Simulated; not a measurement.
# Ge2P2O8, a composed functional: a self-consistent calculation at fixed positions

Program: an electronic-structure code (development build), plane waves with its own PAW datasets. The cell is a known structure type with other elements put in, at an estimated volume. It was generated, and needn't be a real material.

## Input

Lengths are in Å, energies in eV and positions fractional. Keys for the starting density, mixing and convergence are left out.

```yaml
crystal:
  lattice:
    - [-3.260014, 3.260014, 2.850024]
    - [3.260014, -3.260014, 2.850024]
    - [3.260014, 3.260014, -2.850024]
  atoms:
    - { symbol: Ge, position: [0.875, 0.125, 0.75] }
    - { symbol: Ge, position: [0.125, 0.875, 0.25] }
    - { symbol: P, position: [0.625, 0.375, 0.25] }
    - { symbol: P, position: [0.375, 0.625, 0.75] }
    - { symbol: O, position: [0.2911, 0.2158, 0.0753] }
    - { symbol: O, position: [0.2158, 0.6405, 0.9247] }
    - { symbol: O, position: [0.6405, 0.2158, 0.4247] }
    - { symbol: O, position: [0.2158, 0.2911, 0.5753] }
    - { symbol: O, position: [0.7089, 0.7842, 0.9247] }
    - { symbol: O, position: [0.7842, 0.7089, 0.4247] }
    - { symbol: O, position: [0.3595, 0.7842, 0.5753] }
    - { symbol: O, position: [0.7842, 0.3595, 0.0753] }
kpoints:
  mp_grid: { grid: [4, 4, 4], shift: [0.0, 0.0, 0.0] }
magnetization:
  spin_polarized: false
scf:
  occupations: { method: methfessel_paxton, width: 0.0417 }
  lower_state_search: "off"
hamiltonian:
  pseudopotentials: { kind: paw }
  xc:
    exchange: { pbe: { weight: 1.0, kappa: 0.668, mu: 0.266 } }
    correlation: pbe
basis:
  ecutwfc: 420
```

## Result

- Free energy: -14707.2942 eV per cell, -1225.6078 eV per atom (its zero depends on the PAW datasets)
- Energy extrapolated to zero smearing: -14707.2932 eV per cell
- Valence electrons: 86
- k-points at the start of the run: 13
- Spin: not polarised

Electrons near each atom are the smooth valence density's integral over a sphere (radii in Å: Ge 1.40, P 1.39, O 0.95). The spheres may overlap, only waves up to 11 Å⁻¹ are summed, and the values aren't ionic charges.

| Atom | Electrons |
|---|---|
| Ge 1 | 12.72 |
| Ge 2 | 12.72 |
| P 3 | 11.68 |
| P 4 | 11.68 |
| O 5 | 6.00 |
| O 6 | 6.00 |
| O 7 | 6.00 |
| O 8 | 6.00 |
| O 9 | 6.00 |
| O 10 | 6.00 |
| O 11 | 6.00 |
| O 12 | 6.00 |

Long-wave Fourier components of the smooth valence density, as its integral over the cell times exp(-iG·r), in electrons:

| h k l | d, Å | Re | Im |
|---|---|---|---|
| 0 1 0 | 4.291 | 6.96 | 0.00 |
| 0 1 -1 | 4.291 | -6.96 | 0.00 |
| 1 0 0 | 4.291 | 6.96 | 0.00 |
| 1 0 -1 | 4.291 | 6.96 | 0.00 |
| 1 -1 1 | 3.260 | -31.2 | 0.00 |
| 1 -1 -1 | 3.260 | 31.2 | 0.00 |
| 0 1 1 | 2.596 | 1.54 | 0.00 |
| 0 1 -2 | 2.596 | -1.54 | 0.00 |
| 1 0 1 | 2.596 | -1.54 | 0.00 |
| 1 0 -2 | 2.596 | -1.54 | 0.00 |
| 1 -2 0 | 2.596 | -1.54 | 0.00 |
| 1 -2 1 | 2.596 | -1.54 | 0.00 |
| 2 -1 0 | 2.596 | -1.54 | 0.00 |
| 2 -1 -1 | 2.596 | 1.54 | 0.00 |

This state isn't known to be the ground state.
